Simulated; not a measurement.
# Cs2Br2F8, PBE: a self-consistent calculation at fixed positions

Program: an electronic-structure code (development build), plane waves with its own PAW datasets. The cell matches entry 1557209 of the Crystallography Open Database, at 1.049 times its volume per atom.

## Input

Lengths are in Å, energies in eV and positions fractional. Keys for the starting density, mixing and convergence are left out.

```yaml
crystal:
  lattice:
    - [0.0, 6.89807, 0.0]
    - [5.595982, 0.0, 0.0]
    - [2.797991, 3.449035, -6.22706]
  atoms:
    - { symbol: Cs, position: [0.21714, 0.21714, 0.56572] }
    - { symbol: Cs, position: [0.78286, 0.78286, 0.43428] }
    - { symbol: Br, position: [0.5, 0.0, 0.0] }
    - { symbol: Br, position: [0.0, 0.5, 0.0] }
    - { symbol: F, position: [0.34482, 0.84482, 0.31036] }
    - { symbol: F, position: [0.65518, 0.15518, 0.68964] }
    - { symbol: F, position: [0.30439, 0.611, 0.778] }
    - { symbol: F, position: [0.91761, 0.611, 0.778] }
    - { symbol: F, position: [0.69561, 0.389, 0.222] }
    - { symbol: F, position: [0.08239, 0.389, 0.222] }
    - { symbol: F, position: [0.7777, 0.0, 0.0] }
    - { symbol: F, position: [0.2223, 0.0, 0.0] }
kpoints:
  mp_grid: { grid: [3, 4, 3], shift: [0.0, 0.0, 0.5] }
magnetization:
  spin_polarized: false
scf:
  occupations: { method: fermi_dirac }
  lower_state_search: "off"
hamiltonian:
  pseudopotentials: { kind: paw }
  xc: pbe
basis:
  ecutwfc: 420
```

## Result

- Free energy: -23372.5797 eV per cell, -1947.7150 eV per atom (its zero depends on the PAW datasets)
- Energy extrapolated to zero smearing: -23372.5797 eV per cell
- Valence electrons: 88
- k-points at the start of the run: 14
- Spin: not polarised

Electrons near each atom are the smooth valence density's integral over a sphere (radii in Å: Cs 1.40, Br 1.40, F 0.96). The spheres may overlap, only waves up to 11 Å⁻¹ are summed, and the values aren't ionic charges.

| Atom | Electrons |
|---|---|
| Cs 1 | 6.69 |
| Cs 2 | 6.69 |
| Br 3 | 6.50 |
| Br 4 | 6.53 |
| F 5 | 6.65 |
| F 6 | 6.65 |
| F 7 | 6.66 |
| F 8 | 6.66 |
| F 9 | 6.66 |
| F 10 | 6.66 |
| F 11 | 6.66 |
| F 12 | 6.66 |

Long-wave Fourier components of the smooth valence density, as its integral over the cell times exp(-iG·r), in electrons:

| h k l | d, Å | Re | Im |
|---|---|---|---|
| 0 0 1 | 6.227 | 11.6 | 0.00 |
| 1 0 0 | 6.034 | 4.62 | 0.00 |
| 1 0 1 | 6.034 | 4.62 | 0.00 |
| 0 1 0 | 5.104 | 2.77 | 0.00 |
| 0 1 1 | 5.104 | 2.77 | 0.00 |
| 1 1 1 | 4.346 | -17.1 | 0.00 |
| 1 -1 0 | 4.346 | -17.1 | 0.00 |
| 1 1 0 | 3.564 | -9.00 | 0.00 |
| 1 -1 -1 | 3.564 | -9.00 | 0.00 |
| 1 1 2 | 3.564 | -9.00 | 0.00 |
| 1 -1 1 | 3.564 | -9.00 | 0.00 |
| 1 0 -1 | 3.557 | 4.77 | 0.00 |
| 1 0 2 | 3.557 | 4.77 | 0.00 |
| 2 0 1 | 3.449 | -2.73 | 0.00 |

This state isn't known to be the ground state.
